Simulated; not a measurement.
# Rb4Se4, r2SCAN with spin-orbit coupling: a self-consistent calculation at fixed positions

Program: an electronic-structure code (development build), plane waves with its own PAW datasets. The cell is a known structure type with other elements put in, at an estimated volume. It was generated, and needn't be a real material.

## Input

Lengths are in Å, energies in eV and positions fractional. Keys for the starting density, mixing and convergence are left out.

```yaml
crystal:
  lattice:
    - [8.06167, 0.0, 0.0]
    - [0.0, 7.438452, 0.0]
    - [0.0, 0.0, 4.516712]
  atoms:
    - { symbol: Rb, position: [0.19, 0.01, 0.25] }
    - { symbol: Rb, position: [0.81, 0.99, 0.75] }
    - { symbol: Rb, position: [0.69, 0.49, 0.75] }
    - { symbol: Rb, position: [0.31, 0.51, 0.25] }
    - { symbol: Se, position: [0.58, 0.2, 0.25] }
    - { symbol: Se, position: [0.42, 0.8, 0.75] }
    - { symbol: Se, position: [0.08, 0.3, 0.75] }
    - { symbol: Se, position: [0.92, 0.7, 0.25] }
kpoints:
  mp_grid: { grid: [3, 3, 4], shift: [0.5, 0.0, 0.0] }
magnetization:
  noncollinear: true
  spin_orbit: true
scf:
  occupations: { method: fermi_dirac }
hamiltonian:
  pseudopotentials: { kind: paw_fr }
  xc: r2scan
basis:
  ecutwfc: 500
```

## Result

- Free energy: -34998.9274 eV per cell, -4374.8659 eV per atom (its zero depends on the PAW datasets)
- Energy extrapolated to zero smearing: -34998.6816 eV per cell
- Valence electrons: 100
- k-points at the start of the run: 12
- Spin: spinor wavefunctions, with every site's spin moment under 0.01 μB

Electrons near each atom are the smooth valence density's integral over a sphere (radii in Å: Rb 1.40, Se 1.40). The spheres may overlap, only waves up to 11 Å⁻¹ are summed, and the values aren't ionic charges.

| Atom | Electrons |
|---|---|
| Rb 1 | 7.52 |
| Rb 2 | 7.52 |
| Rb 3 | 7.52 |
| Rb 4 | 7.52 |
| Se 5 | 14.83 |
| Se 6 | 14.83 |
| Se 7 | 14.83 |
| Se 8 | 14.83 |

Long-wave Fourier components of the smooth valence density, as the integral over the cell of the density times exp(-iG·r), in electrons:

| h k l | d, Å | Re | Im |
|---|---|---|---|
| 1 1 0 | 5.467 | -5.43 | 0.00 |
| 1 -1 0 | 5.467 | -5.43 | 0.00 |
| 2 0 0 | 4.031 | 11.0 | 0.00 |
| 1 0 1 | 3.940 | 3.92 | 0.00 |
| 1 0 -1 | 3.940 | -3.92 | 0.00 |
| 0 2 0 | 3.719 | -19.2 | 0.00 |
| 2 1 0 | 3.544 | -39.4 | 0.00 |
| 2 -1 0 | 3.544 | 39.4 | 0.00 |
| 1 1 1 | 3.482 | 39.3 | 0.00 |
| 1 1 -1 | 3.482 | -39.3 | 0.00 |
| 1 -1 1 | 3.482 | -39.3 | 0.00 |
| 1 -1 -1 | 3.482 | 39.3 | 0.00 |
| 1 2 0 | 3.377 | 11.1 | 0.00 |
| 1 -2 0 | 3.377 | -11.1 | 0.00 |

A later search on this cell and these settings reached a state 48 meV per atom lower, so the state above isn't the ground state.
